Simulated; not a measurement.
# La3Ni3Tl3, PBE: a self-consistent calculation at fixed positions

Program: an electronic-structure code (development build), plane waves with its own PAW datasets. The cell is a known structure type with other elements put in, then strained and with its atoms displaced. It was generated, and needn't be a real material.

## Input

Lengths are in Å, energies in eV and positions fractional. Keys for the starting density, mixing and convergence are left out.

```yaml
crystal:
  lattice:
    - [7.923567, 0.050285, -0.09455]
    - [-3.918235, 6.890397, 0.103076]
    - [-0.048362, 0.032957, 4.033164]
  atoms:
    - { symbol: La, position: [0.646494, 0.995988, 0.487249] }
    - { symbol: La, position: [0.389911, 0.379853, 0.509612] }
    - { symbol: La, position: [0.956463, 0.535672, 0.470385] }
    - { symbol: Ni, position: [0.004099, 0.996265, 0.55156] }
    - { symbol: Tl, position: [0.240156, 0.019128, 0.964123] }
    - { symbol: Tl, position: [0.74499, 0.746265, 0.890787] }
    - { symbol: Tl, position: [0.003022, 0.263629, 0.994552] }
    - { symbol: Ni, position: [0.354299, 0.653188, 0.030193] }
    - { symbol: Ni, position: [0.708875, 0.34828, 0.015028] }
kpoints:
  mp_grid: { grid: [3, 3, 5], shift: [0.0, 0.5, 0.0] }
magnetization:
  spin_polarized: false
scf:
  occupations: { method: fermi_dirac }
  lower_state_search: "off"
hamiltonian:
  pseudopotentials: { kind: paw }
  xc: pbe
basis:
  ecutwfc: 420
```

## Result

- Free energy: -70602.8183 eV per cell, -7844.7576 eV per atom (its zero depends on the PAW datasets)
- Energy extrapolated to zero smearing: -70602.7067 eV per cell
- Valence electrons: 126
- k-points at the start of the run: 23
- Spin: not polarised

Electrons near each atom are the smooth valence density's integral over a sphere (radii in Å: La 1.40, Ni 1.38, Tl 1.40). The spheres may overlap, only waves up to 11 Å⁻¹ are summed, and the values aren't ionic charges.

| Atom | Electrons |
|---|---|
| La 1 | 8.26 |
| La 2 | 8.24 |
| La 3 | 8.33 |
| Ni 4 | 17.70 |
| Tl 5 | 11.39 |
| Tl 6 | 11.48 |
| Tl 7 | 11.49 |
| Ni 8 | 17.29 |
| Ni 9 | 17.56 |

Long-wave Fourier components of the smooth valence density, as its integral over the cell times exp(-iG·r), in electrons:

| h k l | d, Å | Re | Im |
|---|---|---|---|
| 0 1 0 | 6.914 | 1.25 | -4.70 |
| 1 0 0 | 6.912 | 10.4 | 6.11 |
| 1 -1 0 | 6.835 | 9.51 | 4.97 |
| 0 0 1 | 4.032 | 22.5 | 7.28 |
| 1 1 0 | 4.007 | 25.6 | -14.2 |
| 1 -2 0 | 3.962 | 35.8 | -12.4 |
| 2 -1 0 | 3.961 | 23.2 | -10.4 |
| 1 -1 -1 | 3.518 | -21.3 | -11.1 |
| 0 1 1 | 3.508 | -23.3 | 8.07 |
| 1 0 -1 | 3.502 | -12.6 | -6.86 |
| 1 0 1 | 3.463 | -19.1 | 5.25 |
| 0 1 -1 | 3.458 | -17.0 | -9.86 |
| 0 2 0 | 3.457 | 6.42 | 2.95 |
| 2 0 0 | 3.456 | -6.00 | 7.09 |

This state isn't known to be the ground state.
